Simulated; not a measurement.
# Y2Ge2Ti2, r2SCAN +U: a self-consistent calculation at fixed positions

Program: an electronic-structure code (development build), plane waves with its own PAW datasets. The cell is a known structure type with other elements put in, then strained and with its atoms displaced. It was generated, and needn't be a real material.

## Input

Lengths are in Å, energies in eV and positions fractional. Keys for the starting density, mixing and convergence are left out.

```yaml
crystal:
  lattice:
    - [3.916349, 0.09897, -0.037296]
    - [0.09897, 4.013426, -0.06707]
    - [-0.070118, -0.126094, 7.604024]
  atoms:
    - { symbol: "Y", position: [0.242418, 0.254148, 0.663425] }
    - { symbol: "Y", position: [0.727175, 0.758858, 0.353155] }
    - { symbol: Ge, position: [0.26325, 0.249433, 0.249198] }
    - { symbol: Ge, position: [0.744476, 0.747859, 0.726281] }
    - { symbol: Ti, position: [0.744067, 0.242861, 0.008585] }
    - { symbol: Ti, position: [0.244291, 0.75436, 0.003201] }
kpoints:
  mp_grid: { grid: [5, 5, 3], shift: [0.0, 0.5, 0.0] }
magnetization:
  spin_polarized: false
scf:
  occupations: { method: fermi_dirac }
  lower_state_search: "off"
hamiltonian:
  pseudopotentials: { kind: paw }
  xc: r2scan
  hubbard:
    projectors: all-electron-ortho-atomic
    sites: [{ species: "Y", l: d, u_eff: 4.21 }]
basis:
  ecutwfc: 500
```

## Result

- Free energy: -21331.4566 eV per cell, -3555.2428 eV per atom (its zero depends on the PAW datasets)
- Energy extrapolated to zero smearing: -21331.3985 eV per cell
- Valence electrons: 74
- k-points at the start of the run: 38
- Spin: not polarised

Electrons near each atom are the smooth valence density's integral over a sphere (radii in Å: Y 1.40, Ge 1.40, Ti 1.40). The spheres may overlap, only waves up to 11 Å⁻¹ are summed, and the values aren't ionic charges.

| Atom | Electrons |
|---|---|
| Y 1 | 8.86 |
| Y 2 | 8.84 |
| Ge 3 | 13.38 |
| Ge 4 | 13.38 |
| Ti 5 | 10.94 |
| Ti 6 | 10.91 |

Eigenvalues of the Hubbard occupation matrices (for one spin):

- Y 1 4d: 0.12 0.13 0.15 0.25 0.30
- Y 2 4d: 0.13 0.14 0.15 0.24 0.28

Long-wave Fourier components of the smooth valence density, as its integral over the cell times exp(-iG·r), in electrons:

| h k l | d, Å | Re | Im |
|---|---|---|---|
| 0 0 1 | 7.600 | 9.47 | -0.40 |
| 0 1 0 | 4.008 | 0.73 | 0.01 |
| 1 0 0 | 3.912 | -2.01 | -0.01 |
| 0 0 2 | 3.800 | -9.36 | -4.20 |
| 0 1 -1 | 3.594 | 11.8 | -1.54 |
| 1 0 -1 | 3.503 | 11.2 | -3.64 |
| 0 1 1 | 3.498 | -10.8 | -2.75 |
| 1 0 1 | 3.454 | -10.3 | -0.64 |
| 1 1 0 | 2.872 | -15.1 | 0.40 |
| 0 1 -2 | 2.804 | 7.02 | 1.02 |
| 1 0 -2 | 2.750 | 6.45 | 1.98 |
| 1 -1 0 | 2.733 | 14.4 | 0.26 |
| 1 1 -1 | 2.719 | 18.9 | 1.66 |
| 0 1 2 | 2.714 | -5.60 | 1.69 |

This state isn't known to be the ground state.
